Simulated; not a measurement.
# In2Co3S2, PBE +U: a self-consistent calculation at fixed positions

Program: an electronic-structure code (development build), plane waves with its own PAW datasets. The cell is strained, with displaced atoms. It was generated, and needn't be a real material.

## Input

Lengths are in Å, energies in eV and positions fractional. Keys for the starting density, mixing and convergence are left out.

```yaml
crystal:
  lattice:
    - [0.061492, -2.960691, 4.234023]
    - [2.669136, -1.713178, -4.294838]
    - [2.944011, 1.593782, 4.289122]
  atoms:
    - { symbol: In, position: [0.956019, 0.972415, 0.985684] }
    - { symbol: Co, position: [0.992836, 0.519388, 0.527742] }
    - { symbol: Co, position: [0.485514, 0.970881, 0.520809] }
    - { symbol: Co, position: [0.003631, 0.962944, 0.480877] }
    - { symbol: S, position: [0.66595, 0.277122, 0.907135] }
    - { symbol: S, position: [0.299308, 0.734214, 0.131947] }
    - { symbol: In, position: [0.512875, 0.517773, 0.476195] }
kpoints:
  mp_grid: { grid: [4, 4, 4], shift: [0.5, 0.0, 0.0] }
magnetization:
  spin_polarized: true
scf:
  occupations: { method: fermi_dirac }
hamiltonian:
  pseudopotentials: { kind: paw }
  xc: pbe
  hubbard:
    projectors: all-electron-ortho-atomic
    sites: [{ species: Co, l: d, u: 2.07, j: 0.88 }]
    double_counting: amf
total_charge: 2
basis:
  ecutwfc: 420
```

## Result

- Free energy: -28404.5344 eV per cell, -4057.7906 eV per atom (its zero depends on the PAW datasets)
- Energy extrapolated to zero smearing: -28404.4766 eV per cell
- Valence electrons: 87
- k-points at the start of the run: 32
- Spin: collinear
- Total spin moment of the cell: about 3.7 μB

Electrons near each atom are the smooth valence density's integral over a sphere (radii in Å: In 1.40, Co 1.39, S 1.32). The spheres may overlap, only waves up to 11 Å⁻¹ are summed, and the values aren't ionic charges. The spin moments are the program's own, from other spheres that don't overlap.

| Atom | Electrons | Spin moment, μB |
|---|---|---|
| In 1 | 11.36 | -0.04 |
| Co 2 | 16.50 | 1.38 |
| Co 3 | 16.71 | 1.20 |
| Co 4 | 16.80 | 1.09 |
| S 5 | 5.17 | 0.01 |
| S 6 | 5.33 | 0.04 |
| In 7 | 11.50 | -0.01 |

Long-wave Fourier components of the smooth valence density, as its integral over the cell times exp(-iG·r), in electrons:

| h k l | d, Å | Re | Im |
|---|---|---|---|
| 0 0 1 | 4.543 | -37.3 | 1.36 |
| 0 1 0 | 4.500 | 12.9 | 10.7 |
| 1 0 0 | 4.285 | 11.0 | 2.05 |
| 1 -1 1 | 4.271 | 11.8 | -1.30 |
| 1 0 1 | 3.846 | -2.70 | 3.84 |
| 0 1 -1 | 3.816 | -0.78 | -7.24 |
| 1 -1 0 | 3.757 | -2.08 | -4.22 |
| 0 1 1 | 2.806 | 4.41 | -6.79 |
| 1 -1 2 | 2.715 | 3.72 | 10.1 |
| 1 1 0 | 2.703 | 5.23 | 2.17 |
| 1 0 -1 | 2.690 | 2.72 | 1.68 |
| 1 -2 1 | 2.665 | 5.36 | 0.56 |
| 2 -1 1 | 2.583 | 4.72 | 7.90 |
| 1 0 2 | 2.373 | 6.87 | 2.70 |

This state isn't known to be the ground state.
